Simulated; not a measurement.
# SbTe2F8Cs, PBE: a self-consistent calculation at fixed positions

Program: an electronic-structure code (development build), plane waves with its own PAW datasets. The cell is disordered. It was generated, and needn't be a real material.

## Input

Lengths are in Å, energies in eV and positions fractional. Keys for the starting density, mixing and convergence are left out.

```yaml
crystal:
  lattice:
    - [7.248276, 0.391359, 0.515389]
    - [-0.275224, 6.140346, -1.196178]
    - [-1.347518, -0.092697, 5.47208]
  atoms:
    - { symbol: Sb, position: [0.753783, 0.635185, 0.736036] }
    - { symbol: Te, position: [0.951251, 0.812378, 0.358974] }
    - { symbol: Te, position: [0.582965, 0.13333, 0.141779] }
    - { symbol: F, position: [0.680545, 0.535564, 0.223722] }
    - { symbol: F, position: [0.991309, 0.353115, 0.166212] }
    - { symbol: F, position: [0.268959, 0.271987, 0.28364] }
    - { symbol: F, position: [0.063718, 0.207479, 0.450093] }
    - { symbol: F, position: [0.480816, 0.482825, 0.407079] }
    - { symbol: F, position: [0.905126, 0.045203, 0.026196] }
    - { symbol: F, position: [0.747546, 0.095274, 0.572375] }
    - { symbol: F, position: [0.511853, 0.006473, 0.668666] }
    - { symbol: Cs, position: [0.272552, 0.604312, 0.890191] }
kpoints:
  mp_grid: { grid: [3, 3, 4], shift: [0.0, 0.0, 0.0] }
magnetization:
  spin_polarized: false
scf:
  occupations: { method: fermi_dirac }
  lower_state_search: "off"
hamiltonian:
  pseudopotentials: { kind: paw }
  xc: pbe
basis:
  ecutwfc: 420
```

## Result

- Free energy: -32567.6909 eV per cell, -2713.9742 eV per atom (its zero depends on the PAW datasets)
- Energy extrapolated to zero smearing: -32567.5587 eV per cell
- Valence electrons: 112
- k-points at the start of the run: 19
- Spin: not polarised

Electrons near each atom are the smooth valence density's integral over a sphere (radii in Å: Sb 1.40, Te 1.40, F 0.96, Cs 1.40). The spheres may overlap, only waves up to 11 Å⁻¹ are summed, and the values aren't ionic charges.

| Atom | Electrons |
|---|---|
| Sb 1 | 12.58 |
| Te 2 | 13.65 |
| Te 3 | 13.49 |
| F 4 | 6.59 |
| F 5 | 6.51 |
| F 6 | 6.49 |
| F 7 | 6.52 |
| F 8 | 6.58 |
| F 9 | 6.54 |
| F 10 | 6.54 |
| F 11 | 6.54 |
| Cs 12 | 6.68 |

Long-wave Fourier components of the smooth valence density, as its integral over the cell times exp(-iG·r), in electrons:

| h k l | d, Å | Re | Im |
|---|---|---|---|
| 1 0 0 | 7.166 | 1.97 | 24.7 |
| 0 1 0 | 6.142 | 2.89 | -7.47 |
| 0 0 1 | 5.448 | -7.79 | -20.8 |
| 1 0 -1 | 4.754 | 0.65 | 7.32 |
| 1 -1 0 | 4.754 | 12.6 | -0.75 |
| 1 1 0 | 4.577 | -6.30 | 13.5 |
| 0 1 -1 | 4.538 | 17.1 | -4.20 |
| 1 1 -1 | 4.054 | -7.15 | 5.71 |
| 1 0 1 | 4.013 | -7.23 | -7.62 |
| 0 1 1 | 3.731 | -17.9 | -2.07 |
| 1 -1 1 | 3.646 | -19.4 | -5.64 |
| 2 0 0 | 3.583 | 8.55 | -2.14 |
| 1 -1 -1 | 3.521 | -8.90 | 12.5 |
| 2 0 -1 | 3.266 | 0.25 | 18.9 |

This state isn't known to be the ground state.
